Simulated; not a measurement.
# Cs2I6Pt, PBE: a self-consistent calculation at fixed positions

Program: an electronic-structure code (development build), plane waves with its own PAW datasets. The cell is a known structure type with other elements put in, then strained and with its atoms displaced. It was generated, and needn't be a real material.

## Input

Lengths are in Å, energies in eV and positions fractional. Keys for the starting density, mixing and convergence are left out.

```yaml
crystal:
  lattice:
    - [0.165209, 5.650191, 5.759252]
    - [5.584711, 0.006598, 5.917863]
    - [5.674265, 5.898356, -0.082956]
  atoms:
    - { symbol: Cs, position: [0.248814, 0.259253, 0.228935] }
    - { symbol: Cs, position: [0.704219, 0.724519, 0.784844] }
    - { symbol: I, position: [0.196703, 0.264149, 0.800853] }
    - { symbol: I, position: [0.726004, 0.810934, 0.227185] }
    - { symbol: I, position: [0.732557, 0.285232, 0.225881] }
    - { symbol: I, position: [0.208716, 0.760762, 0.787937] }
    - { symbol: I, position: [0.29605, 0.748201, 0.207378] }
    - { symbol: I, position: [0.785094, 0.244261, 0.76868] }
    - { symbol: Pt, position: [0.049319, 0.963229, 0.979883] }
kpoints:
  mp_grid: { grid: [3, 3, 3], shift: [0.0, 0.5, 0.0] }
magnetization:
  spin_polarized: false
scf:
  occupations: { method: fermi_dirac, width: 0.0459 }
  lower_state_search: "off"
hamiltonian:
  pseudopotentials: { kind: paw }
  xc: pbe
basis:
  ecutwfc: 420
```

## Result

- Free energy: -68946.4642 eV per cell, -7660.7182 eV per atom (its zero depends on the PAW datasets)
- Energy extrapolated to zero smearing: -68946.4576 eV per cell
- Valence electrons: 138
- k-points at the start of the run: 14
- Spin: not polarised

Electrons near each atom are the smooth valence density's integral over a sphere (radii in Å: Cs 1.40, I 1.40, Pt 1.40). The spheres may overlap, only waves up to 11 Å⁻¹ are summed, and the values aren't ionic charges.

| Atom | Electrons |
|---|---|
| Cs 1 | 6.69 |
| Cs 2 | 6.70 |
| I 3 | 15.08 |
| I 4 | 15.05 |
| I 5 | 15.05 |
| I 6 | 15.43 |
| I 7 | 15.09 |
| I 8 | 15.07 |
| Pt 9 | 17.16 |

Long-wave Fourier components of the smooth valence density, as the integral over the cell of the density times exp(-iG·r), in electrons:

| h k l | d, Å | Re | Im |
|---|---|---|---|
| 0 0 1 | 6.772 | 37.0 | 1.42 |
| 1 1 1 | 6.653 | 22.9 | 0.14 |
| 0 1 0 | 6.626 | 16.5 | 2.80 |
| 1 0 0 | 6.394 | 17.1 | -3.64 |
| 1 1 0 | 5.876 | 31.9 | -9.42 |
| 1 0 1 | 5.763 | 31.1 | 9.42 |
| 0 1 1 | 5.542 | 28.8 | 4.31 |
| 0 1 -1 | 4.203 | -1.09 | 4.64 |
| 1 1 2 | 4.088 | -1.33 | 2.36 |
| 1 2 1 | 4.061 | -1.90 | 13.8 |
| 2 1 1 | 4.031 | -1.22 | 9.65 |
| 1 0 -1 | 4.003 | -2.17 | -24.8 |
| 1 -1 0 | 3.907 | -5.00 | 4.07 |
| 1 1 -1 | 3.559 | 11.4 | -5.34 |

This state isn't known to be the ground state.
